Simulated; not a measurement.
# W2C2, r2SCAN with spin-orbit coupling: a self-consistent calculation at fixed positions

Program: an electronic-structure code (development build), plane waves with its own PAW datasets. The cell is strained, with displaced atoms. It was generated, and needn't be a real material.

## Input

Lengths are in Å, energies in eV and positions fractional. Keys for the starting density, mixing and convergence are left out.

```yaml
crystal:
  lattice:
    - [3.009118, -0.005502, -0.001369]
    - [-1.510661, 2.475934, 2.846853]
    - [1.507987, -2.499842, 2.866684]
  atoms:
    - { symbol: W, position: [0.030414, 0.00201, 0.996381] }
    - { symbol: W, position: [0.003757, 0.506935, 0.505978] }
    - { symbol: C, position: [0.663705, 0.410752, 0.094247] }
    - { symbol: C, position: [0.660729, 0.915913, 0.581498] }
kpoints:
  mp_grid: { grid: [7, 5, 5], shift: [0.5, 0.0, 0.5] }
magnetization:
  noncollinear: true
  spin_orbit: true
scf:
  occupations: { method: fermi_dirac }
hamiltonian:
  pseudopotentials: { kind: paw_fr }
  xc: r2scan
basis:
  ecutwfc: 500
```

## Result

- Free energy: -21249.9661 eV per cell, -5312.4915 eV per atom (its zero depends on the PAW datasets)
- Energy extrapolated to zero smearing: -21249.9571 eV per cell
- Valence electrons: 36
- k-points at the start of the run: 88
- Spin: spinor wavefunctions, with every site's spin moment under 0.01 μB

Electrons near each atom are the smooth valence density's integral over a sphere (radii in Å: W 1.40, C 1.06). The spheres may overlap, only waves up to 11 Å⁻¹ are summed, and the values aren't ionic charges.

| Atom | Electrons |
|---|---|
| W 1 | 12.86 |
| W 2 | 12.87 |
| C 3 | 4.04 |
| C 4 | 4.07 |

Long-wave Fourier components of the smooth valence density, as its integral over the cell times exp(-iG·r), in electrons:

| h k l | d, Å | Re | Im |
|---|---|---|---|
| 0 0 1 | 3.766 | -0.12 | 0.35 |
| 0 1 0 | 3.734 | 0.05 | 0.20 |
| 0 1 1 | 2.857 | 9.28 | -0.46 |
| 1 -1 0 | 2.663 | -0.21 | -1.26 |
| 1 0 1 | 2.661 | 0.13 | -0.68 |
| 1 -1 1 | 2.578 | 9.93 | -4.37 |
| 1 0 0 | 2.570 | 9.78 | 2.01 |
| 0 1 -1 | 2.485 | 9.67 | -3.48 |
| 1 0 2 | 1.917 | 8.18 | 1.04 |
| 1 -1 -1 | 1.915 | 8.14 | -2.39 |
| 1 -2 0 | 1.911 | 8.08 | 1.54 |
| 1 1 1 | 1.906 | 8.02 | -2.86 |
| 0 0 2 | 1.883 | 7.70 | -1.98 |
| 0 2 0 | 1.867 | 7.56 | 1.45 |

This state isn't known to be the ground state.
